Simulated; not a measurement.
# Ba2Hg2Se4, r2SCAN: a self-consistent calculation at fixed positions

Program: an electronic-structure code (development build), plane waves with its own PAW datasets. The cell is a known structure type with other elements put in, then strained and with its atoms displaced. It was generated, and needn't be a real material.

## Input

Lengths are in Å, energies in eV and positions fractional. Keys for the starting density, mixing and convergence are left out.

```yaml
crystal:
  lattice:
    - [4.779841, -0.075085, -0.045978]
    - [-0.084492, 5.271526, 0.041035]
    - [-0.101903, 0.080822, 10.481045]
  atoms:
    - { symbol: Ba, position: [0.180341, 0.731764, 0.337043] }
    - { symbol: Ba, position: [0.755968, 0.257522, 0.664568] }
    - { symbol: Hg, position: [0.70293, 0.266899, 0.081141] }
    - { symbol: Hg, position: [0.327612, 0.708581, 0.871964] }
    - { symbol: Se, position: [0.829379, 0.785755, 0.032279] }
    - { symbol: Se, position: [0.244985, 0.223373, 0.967618] }
    - { symbol: Se, position: [0.677804, 0.213533, 0.367524] }
    - { symbol: Se, position: [0.263092, 0.717731, 0.65711] }
kpoints:
  mp_grid: { grid: [4, 4, 2], shift: [0.5, 0.5, 0.0] }
magnetization:
  spin_polarized: false
scf:
  occupations: { method: cold, width: 0.0429 }
  lower_state_search: "off"
hamiltonian:
  pseudopotentials: { kind: paw }
  xc: r2scan
basis:
  ecutwfc: 500
```

## Result

- Free energy: -61505.1434 eV per cell, -7688.1429 eV per atom (its zero depends on the PAW datasets)
- Energy extrapolated to zero smearing: -61505.1431 eV per cell
- Valence electrons: 124
- k-points at the start of the run: 16
- Spin: not polarised

Electrons near each atom are the smooth valence density's integral over a sphere (radii in Å: Ba 1.40, Hg 1.40, Se 1.40). The spheres may overlap, only waves up to 11 Å⁻¹ are summed, and the values aren't ionic charges.

| Atom | Electrons |
|---|---|
| Ba 1 | 7.27 |
| Ba 2 | 7.30 |
| Hg 3 | 18.58 |
| Hg 4 | 18.69 |
| Se 5 | 14.99 |
| Se 6 | 15.09 |
| Se 7 | 15.00 |
| Se 8 | 15.28 |

Long-wave Fourier components of the smooth valence density, as the integral over the cell of the density times exp(-iG·r), in electrons:

| h k l | d, Å | Re | Im |
|---|---|---|---|
| 0 0 1 | 10.479 | 32.2 | 5.93 |
| 0 1 0 | 5.269 | -1.40 | -0.68 |
| 0 0 2 | 5.239 | 21.0 | 3.65 |
| 1 0 0 | 4.777 | -9.84 | -1.14 |
| 0 1 1 | 4.736 | -23.9 | -8.34 |
| 0 1 -1 | 4.679 | 25.2 | 4.84 |
| 1 0 -1 | 4.378 | -32.5 | 3.68 |
| 1 0 1 | 4.316 | 33.7 | -1.78 |
| 0 1 2 | 3.744 | 3.06 | -9.63 |
| 0 1 -2 | 3.688 | 6.39 | -13.9 |
| 1 -1 0 | 3.596 | -32.1 | -1.62 |
| 1 0 -2 | 3.564 | -14.9 | 17.8 |
| 1 0 2 | 3.497 | 21.8 | 1.53 |
| 0 0 3 | 3.493 | 39.7 | -9.87 |

This state isn't known to be the ground state.
